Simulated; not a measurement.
# Sn2Co2Cr2, PBE: a self-consistent calculation at fixed positions

Program: an electronic-structure code (development build), plane waves with its own PAW datasets. The cell is a known structure type with other elements put in, then strained and with its atoms displaced. It was generated, and needn't be a real material.

## Input

Lengths are in Å, energies in eV and positions fractional. Keys for the starting density, mixing and convergence are left out.

```yaml
crystal:
  lattice:
    - [4.460138, 0.12408, 0.032438]
    - [-2.122612, 3.707978, -0.05949]
    - [0.040785, -0.062822, 5.339432]
  atoms:
    - { symbol: Sn, position: [0.33355, 0.60044, 0.692115] }
    - { symbol: Sn, position: [0.643538, 0.251824, 0.271413] }
    - { symbol: Co, position: [0.325754, 0.649023, 0.274627] }
    - { symbol: Co, position: [0.65799, 0.323269, 0.735024] }
    - { symbol: Cr, position: [0.053474, 0.03216, 0.938282] }
    - { symbol: Cr, position: [0.033483, 0.040035, 0.499657] }
kpoints:
  mp_grid: { grid: [5, 5, 4], shift: [0.5, 0.5, 0.5] }
magnetization:
  spin_polarized: false
scf:
  occupations: { method: fermi_dirac }
  lower_state_search: "off"
hamiltonian:
  pseudopotentials: { kind: paw }
  xc: pbe
basis:
  ecutwfc: 420
```

## Result

- Free energy: -29052.0265 eV per cell, -4842.0044 eV per atom (its zero depends on the PAW datasets)
- Energy extrapolated to zero smearing: -29051.8559 eV per cell
- Valence electrons: 90
- k-points at the start of the run: 50
- Spin: not polarised

Electrons near each atom are the smooth valence density's integral over a sphere (radii in Å: Sn 1.40, Co 1.39, Cr 1.40). The spheres may overlap, only waves up to 11 Å⁻¹ are summed, and the values aren't ionic charges.

| Atom | Electrons |
|---|---|
| Sn 1 | 12.90 |
| Sn 2 | 12.63 |
| Co 3 | 17.05 |
| Co 4 | 16.95 |
| Cr 5 | 13.32 |
| Cr 6 | 13.70 |

Long-wave Fourier components of the smooth valence density, as its integral over the cell times exp(-iG·r), in electrons:

| h k l | d, Å | Re | Im |
|---|---|---|---|
| 0 0 1 | 5.338 | -10.4 | 4.06 |
| 1 0 0 | 3.932 | -4.41 | -7.48 |
| 0 1 0 | 3.765 | -1.56 | -10.1 |
| 1 -1 0 | 3.742 | -0.51 | 3.04 |
| 1 0 1 | 3.168 | -4.70 | 5.16 |
| 1 0 -1 | 3.164 | 10.3 | -1.97 |
| 0 1 -1 | 3.112 | -6.01 | 0.30 |
| 1 -1 1 | 3.101 | 11.8 | 3.85 |
| 0 1 1 | 3.042 | 13.0 | -1.32 |
| 1 -1 -1 | 3.029 | -8.03 | -12.9 |
| 0 0 2 | 2.669 | -20.8 | 4.56 |
| 1 1 0 | 2.241 | 44.0 | 1.84 |
| 2 -1 0 | 2.227 | 46.0 | -8.00 |
| 1 0 2 | 2.210 | 29.3 | 1.76 |

This state isn't known to be the ground state.
